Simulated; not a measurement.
# PtSi2Ag2, PBE: a self-consistent calculation at fixed positions

Program: an electronic-structure code (development build), plane waves with its own PAW datasets. The cell is a known structure type with other elements put in, at an estimated volume. It was generated, and needn't be a real material.

## Input

Lengths are in Å, energies in eV and positions fractional. Keys for the starting density, mixing and convergence are left out.

```yaml
crystal:
  lattice:
    - [0.0, 3.968815, 0.0]
    - [3.968815, 0.0, 0.0]
    - [1.984408, 1.984408, -5.152118]
  atoms:
    - { symbol: Pt, position: [0.0, 0.0, 0.0] }
    - { symbol: Si, position: [0.3963, 0.3963, 0.2074] }
    - { symbol: Si, position: [0.6037, 0.6037, 0.7926] }
    - { symbol: Ag, position: [0.75, 0.25, 0.5] }
    - { symbol: Ag, position: [0.25, 0.75, 0.5] }
kpoints:
  mp_grid: { grid: [5, 5, 4], shift: [0.0, 0.0, 0.5] }
magnetization:
  spin_polarized: false
scf:
  occupations: { method: fermi_dirac, width: 0.141 }
  lower_state_search: "off"
hamiltonian:
  pseudopotentials: { kind: paw }
  xc: pbe
basis:
  ecutwfc: 420
```

## Result

- Free energy: -28973.7246 eV per cell, -5794.7449 eV per atom (its zero depends on the PAW datasets)
- Energy extrapolated to zero smearing: -28973.6633 eV per cell
- Valence electrons: 64
- k-points at the start of the run: 30
- Spin: not polarised

Electrons near each atom are the smooth valence density's integral over a sphere (radii in Å: Pt 1.40, Si 1.40, Ag 1.40). The spheres may overlap, only waves up to 11 Å⁻¹ are summed, and the values aren't ionic charges.

| Atom | Electrons |
|---|---|
| Pt 1 | 16.72 |
| Si 2 | 3.68 |
| Si 3 | 3.68 |
| Ag 4 | 18.37 |
| Ag 5 | 18.37 |

Long-wave Fourier components of the smooth valence density, as its integral over the cell times exp(-iG·r), in electrons:

| h k l | d, Å | Re | Im |
|---|---|---|---|
| 0 0 1 | 5.152 | -16.1 | 0.00 |
| 0 1 0 | 3.704 | 10.1 | 0.00 |
| 0 1 1 | 3.704 | 10.1 | 0.00 |
| 1 0 0 | 3.704 | 10.1 | 0.00 |
| 1 0 1 | 3.704 | 10.1 | 0.00 |
| 1 1 1 | 2.806 | -12.0 | 0.00 |
| 1 -1 0 | 2.806 | -12.0 | 0.00 |
| 0 1 2 | 2.597 | 9.70 | 0.00 |
| 0 1 -1 | 2.597 | 9.70 | 0.00 |
| 1 0 2 | 2.597 | 9.70 | 0.00 |
| 1 0 -1 | 2.597 | 9.70 | 0.00 |
| 0 0 2 | 2.576 | 30.6 | 0.00 |
| 1 1 2 | 2.465 | 30.3 | 0.00 |
| 1 1 0 | 2.465 | 30.3 | 0.00 |

This state isn't known to be the ground state.
